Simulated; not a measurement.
# CeIr2Si2, PBE0: a self-consistent calculation at fixed positions

Program: an electronic-structure code (development build), plane waves with its own PAW datasets. The cell matches entry 1535978 of the Crystallography Open Database, at 1.039 times its volume per atom.

## Input

Lengths are in Å, energies in eV and positions fractional. Keys for the starting density, mixing and convergence are left out.

```yaml
crystal:
  lattice:
    - [0.0, 4.140424, 0.0]
    - [4.140424, 0.0, 0.0]
    - [2.070212, 2.070212, -5.149755]
  atoms:
    - { symbol: Ce, position: [0.0, 0.0, 0.0] }
    - { symbol: Ir, position: [0.75, 0.25, 0.5] }
    - { symbol: Ir, position: [0.25, 0.75, 0.5] }
    - { symbol: Si, position: [0.3758, 0.3758, 0.2484] }
    - { symbol: Si, position: [0.6242, 0.6242, 0.7516] }
kpoints:
  mp_grid: { grid: [3, 3, 2], shift: [0, 0, 0] }
magnetization:
  spin_polarized: false
scf:
  occupations: { method: fermi_dirac }
hamiltonian:
  pseudopotentials: { kind: paw }
  xc: pbe0
basis:
  ecutwfc: 420
```

## Result

The hybrid ran on the mesh above. Its free energy and density were then corrected to a 5×5×4 mesh, by adding the change that a PBE run showed between the two meshes.

- Free energy: -31724.4093 eV per cell, -6344.8819 eV per atom (its zero depends on the PAW datasets)
- Valence electrons: 54
- k-points at the start of the run: 8
- Spin: not polarised

Electrons near each atom are the smooth valence density's integral over a sphere (radii in Å: Ce 1.40, Ir 1.40, Si 1.40). The spheres may overlap, only waves up to 11 Å⁻¹ are summed, and the values aren't ionic charges.

| Atom | Electrons |
|---|---|
| Ce 1 | 9.20 |
| Ir 2 | 16.17 |
| Ir 3 | 16.17 |
| Si 4 | 3.84 |
| Si 5 | 3.84 |

Long-wave Fourier components of the smooth valence density, as its integral over the cell times exp(-iG·r), in electrons:

| h k l | d, Å | Re | Im |
|---|---|---|---|
| 0 0 1 | 5.150 | -19.7 | 0.00 |
| 0 1 0 | 3.842 | 3.79 | 0.00 |
| 0 1 1 | 3.842 | 3.79 | 0.00 |
| 1 0 0 | 3.842 | 3.79 | 0.00 |
| 1 0 1 | 3.842 | 3.79 | 0.00 |
| 1 1 1 | 2.928 | -13.3 | 0.00 |
| 1 -1 0 | 2.928 | -13.3 | 0.00 |
| 0 1 2 | 2.643 | 4.39 | 0.00 |
| 0 1 -1 | 2.643 | 4.40 | 0.00 |
| 1 0 2 | 2.643 | 4.39 | 0.00 |
| 1 0 -1 | 2.643 | 4.40 | 0.00 |
| 0 0 2 | 2.575 | 18.4 | 0.00 |
| 1 1 0 | 2.545 | 19.6 | 0.00 |
| 1 1 2 | 2.545 | 19.6 | 0.00 |

This state isn't known to be the ground state.
